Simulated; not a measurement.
# Er2Rb2Se6Zn2, PBE: a self-consistent calculation at fixed positions

Program: an electronic-structure code (development build), plane waves with its own PAW datasets. The cell is a known structure type with other elements put in, then strained and with its atoms displaced. It was generated, and needn't be a real material.

## Input

Lengths are in Å, energies in eV and positions fractional. Keys for the starting density, mixing and convergence are left out.

```yaml
crystal:
  lattice:
    - [4.082197, 0.032081, 0.011373]
    - [1.979471, -7.994054, 0.028071]
    - [-0.029995, 0.030733, -10.916394]
  atoms:
    - { symbol: Er, position: [0.942242, 0.006832, 0.997753] }
    - { symbol: Er, position: [0.004931, 0.977572, 0.522904] }
    - { symbol: Rb, position: [0.751207, 0.507958, 0.745112] }
    - { symbol: Rb, position: [0.242182, 0.486367, 0.250492] }
    - { symbol: Se, position: [0.364607, 0.242566, 0.923121] }
    - { symbol: Se, position: [0.653191, 0.756263, 0.43923] }
    - { symbol: Se, position: [0.621167, 0.758273, 0.060897] }
    - { symbol: Se, position: [0.395857, 0.233598, 0.560286] }
    - { symbol: Se, position: [0.056972, 0.895311, 0.742952] }
    - { symbol: Se, position: [0.005429, 0.109792, 0.240658] }
    - { symbol: Zn, position: [0.435585, 0.086369, 0.747269] }
    - { symbol: Zn, position: [0.544155, 0.925011, 0.253252] }
kpoints:
  mp_grid: { grid: [5, 3, 2], shift: [0.0, 0.5, 0.0] }
magnetization:
  spin_polarized: false
scf:
  occupations: { method: fermi_dirac }
  lower_state_search: "off"
hamiltonian:
  pseudopotentials: { kind: paw }
  xc: pbe
basis:
  ecutwfc: 420
```

## Result

- Free energy: -70174.0242 eV per cell, -5847.8354 eV per atom (its zero depends on the PAW datasets)
- Energy extrapolated to zero smearing: -70173.4187 eV per cell
- Valence electrons: 182
- k-points at the start of the run: 16
- Spin: not polarised

Electrons near each atom are the smooth valence density's integral over a sphere (radii in Å: Er 1.40, Rb 1.40, Se 1.40, Zn 1.40). The spheres may overlap, only waves up to 11 Å⁻¹ are summed, and the values aren't ionic charges.

| Atom | Electrons |
|---|---|
| Er 1 | 19.94 |
| Er 2 | 20.05 |
| Rb 3 | 7.43 |
| Rb 4 | 7.42 |
| Se 5 | 15.11 |
| Se 6 | 15.07 |
| Se 7 | 15.04 |
| Se 8 | 15.05 |
| Se 9 | 15.22 |
| Se 10 | 15.09 |
| Zn 11 | 11.53 |
| Zn 12 | 11.34 |

Long-wave Fourier components of the smooth valence density, as its integral over the cell times exp(-iG·r), in electrons:

| h k l | d, Å | Re | Im |
|---|---|---|---|
| 0 0 1 | 10.916 | -0.96 | 4.68 |
| 0 1 0 | 8.009 | 71.8 | 0.69 |
| 0 1 -1 | 6.475 | -14.4 | -7.28 |
| 0 1 1 | 6.440 | 13.9 | -0.59 |
| 0 0 2 | 5.458 | 13.1 | -6.15 |
| 0 1 -2 | 4.522 | 8.68 | 11.7 |
| 0 1 2 | 4.498 | 12.6 | -1.98 |
| 0 2 0 | 4.005 | 9.07 | 1.26 |
| 1 0 0 | 3.970 | 4.62 | 1.36 |
| 1 1 0 | 3.941 | -4.14 | 3.49 |
| 0 2 -1 | 3.767 | 6.03 | -6.76 |
| 0 2 1 | 3.753 | -4.52 | -4.38 |
| 1 0 -1 | 3.736 | -13.9 | 3.08 |
| 1 0 1 | 3.726 | 13.5 | 4.11 |

This state isn't known to be the ground state.
